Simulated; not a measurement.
# Br4Zn8N4, a composed functional: a self-consistent calculation at fixed positions

Program: an electronic-structure code (development build), plane waves with its own PAW datasets. The cell is strained, with displaced atoms. It was generated, and needn't be a real material.

## Input

Lengths are in Å, energies in eV and positions fractional. Keys for the starting density, mixing and convergence are left out.

```yaml
crystal:
  lattice:
    - [6.314673, -0.00503, -0.001428]
    - [-0.006184, 7.749265, -0.021145]
    - [-0.001398, -0.016844, 6.192066]
  atoms:
    - { symbol: Br, position: [0.419574, 0.386961, 0.37128] }
    - { symbol: Br, position: [0.576574, 0.63069, 0.868288] }
    - { symbol: Br, position: [0.081794, 0.885431, 0.887286] }
    - { symbol: Br, position: [0.916746, 0.123187, 0.37958] }
    - { symbol: Zn, position: [0.625479, 0.684564, 0.343635] }
    - { symbol: Zn, position: [0.369797, 0.314557, 0.857113] }
    - { symbol: Zn, position: [0.86025, 0.180787, 0.853237] }
    - { symbol: Zn, position: [0.13762, 0.821623, 0.341907] }
    - { symbol: Zn, position: [0.485035, 0.966539, 0.647853] }
    - { symbol: Zn, position: [0.521342, 0.036457, 0.150396] }
    - { symbol: Zn, position: [0.016639, 0.477446, 0.164907] }
    - { symbol: Zn, position: [0.978715, 0.526098, 0.657956] }
    - { symbol: "N", position: [0.437173, 0.878245, 0.380764] }
    - { symbol: "N", position: [0.570404, 0.122057, 0.876425] }
    - { symbol: "N", position: [0.077091, 0.375418, 0.879419] }
    - { symbol: "N", position: [0.939282, 0.62647, 0.363982] }
kpoints:
  mp_grid: { grid: [3, 3, 3], shift: [0.0, 0.0, 0.0] }
magnetization:
  spin_polarized: false
scf:
  occupations: { method: fermi_dirac }
  lower_state_search: "off"
hamiltonian:
  pseudopotentials: { kind: paw }
  xc: { exchange: r2scan, correlation: pbe }
basis:
  ecutwfc: 500
```

## Result

- Free energy: -39317.6729 eV per cell, -2457.3546 eV per atom (its zero depends on the PAW datasets)
- Energy extrapolated to zero smearing: -39317.6729 eV per cell
- Valence electrons: 144
- k-points at the start of the run: 14
- Spin: not polarised

Electrons near each atom are the smooth valence density's integral over a sphere (radii in Å: Br 1.40, Zn 1.40, N 1.02). The spheres may overlap, only waves up to 11 Å⁻¹ are summed, and the values aren't ionic charges.

| Atom | Electrons |
|---|---|
| Br 1 | 6.13 |
| Br 2 | 6.09 |
| Br 3 | 6.12 |
| Br 4 | 6.11 |
| Zn 5 | 11.38 |
| Zn 6 | 11.46 |
| Zn 7 | 11.44 |
| Zn 8 | 11.41 |
| Zn 9 | 11.73 |
| Zn 10 | 11.60 |
| Zn 11 | 11.81 |
| Zn 12 | 11.42 |
| N 13 | 5.01 |
| N 14 | 5.01 |
| N 15 | 4.92 |
| N 16 | 4.99 |

Long-wave Fourier components of the smooth valence density, as its integral over the cell times exp(-iG·r), in electrons:

| h k l | d, Å | Re | Im |
|---|---|---|---|
| 0 1 0 | 7.749 | 0.73 | 0.23 |
| 1 0 0 | 6.315 | -1.27 | 0.29 |
| 0 0 1 | 6.192 | 1.18 | -1.69 |
| 1 -1 0 | 4.899 | -27.9 | 0.93 |
| 1 1 0 | 4.891 | -26.4 | 0.55 |
| 0 1 -1 | 4.850 | -22.6 | -25.4 |
| 0 1 1 | 4.825 | 23.4 | -24.1 |
| 1 0 -1 | 4.422 | 1.26 | 0.67 |
| 1 0 1 | 4.420 | -0.77 | -0.69 |
| 0 2 0 | 3.875 | 11.4 | -0.70 |
| 1 -1 1 | 3.848 | -5.05 | 6.69 |
| 1 1 -1 | 3.845 | 4.74 | 10.7 |
| 1 -1 -1 | 3.836 | 6.85 | 6.08 |
| 1 1 1 | 3.831 | -4.03 | 9.91 |

This state isn't known to be the ground state.
